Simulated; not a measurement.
# Sr4Bi2, r2SCAN: a self-consistent calculation at fixed positions

Program: an electronic-structure code (development build), plane waves with its own PAW datasets. The cell matches entry 9008355 of the Crystallography Open Database, at 0.968 times its volume per atom.

## Input

Lengths are in Å, energies in eV and positions fractional. Keys for the starting density, mixing and convergence are left out.

```yaml
crystal:
  lattice:
    - [-2.4783437, 2.4783437, 8.74593145]
    - [2.4783437, -2.4783437, 8.74593145]
    - [2.4783437, 2.4783437, -8.74593145]
  atoms:
    - { symbol: Sr, position: [0.5, 0.0, 0.5] }
    - { symbol: Sr, position: [0.0, 0.5, 0.5] }
    - { symbol: Sr, position: [0.329, 0.329, 0.0] }
    - { symbol: Sr, position: [0.671, 0.671, 0.0] }
    - { symbol: Bi, position: [0.138, 0.138, 0.0] }
    - { symbol: Bi, position: [0.862, 0.862, 0.0] }
kpoints:
  mp_grid: { grid: [4, 4, 5], shift: [0.5, 0.5, 0.5] }
magnetization:
  spin_polarized: false
scf:
  occupations: { method: methfessel_paxton, width: 0.1553 }
  lower_state_search: "off"
hamiltonian:
  pseudopotentials: { kind: paw }
  xc: r2scan
basis:
  ecutwfc: 500
```

## Result

- Free energy: -39047.9847 eV per cell, -6507.9975 eV per atom (its zero depends on the PAW datasets)
- Energy extrapolated to zero smearing: -39047.9848 eV per cell
- Valence electrons: 70
- k-points at the start of the run: 26
- Spin: not polarised

Electrons near each atom are the smooth valence density's integral over a sphere (radii in Å: Sr 1.40, Bi 1.40). The spheres may overlap, only waves up to 11 Å⁻¹ are summed, and the values aren't ionic charges.

| Atom | Electrons |
|---|---|
| Sr 1 | 8.09 |
| Sr 2 | 8.09 |
| Sr 3 | 8.00 |
| Sr 4 | 8.00 |
| Bi 5 | 13.05 |
| Bi 6 | 13.05 |

Long-wave Fourier components of the smooth valence density, as the integral over the cell of the density times exp(-iG·r), in electrons:

| h k l | d, Å | Re | Im |
|---|---|---|---|
| 1 1 -1 | 8.746 | 3.62 | 0.00 |
| 0 1 0 | 4.769 | 8.22 | 0.00 |
| 0 1 -1 | 4.769 | 8.21 | 0.00 |
| 1 0 0 | 4.769 | 8.22 | 0.00 |
| 1 0 -1 | 4.769 | 8.21 | 0.00 |
| 2 2 -2 | 4.373 | -12.9 | 0.00 |
| 1 2 -2 | 3.776 | -5.63 | 0.00 |
| 1 2 -1 | 3.776 | -5.62 | 0.00 |
| 2 1 -2 | 3.776 | -5.63 | 0.00 |
| 2 1 -1 | 3.776 | -5.62 | 0.00 |
| 0 0 1 | 3.505 | 18.8 | 0.00 |
| 1 -1 0 | 3.505 | 18.8 | 0.00 |
| 0 2 -1 | 3.253 | -18.2 | 0.00 |
| 1 1 0 | 3.253 | -18.2 | 0.00 |

This state isn't known to be the ground state.
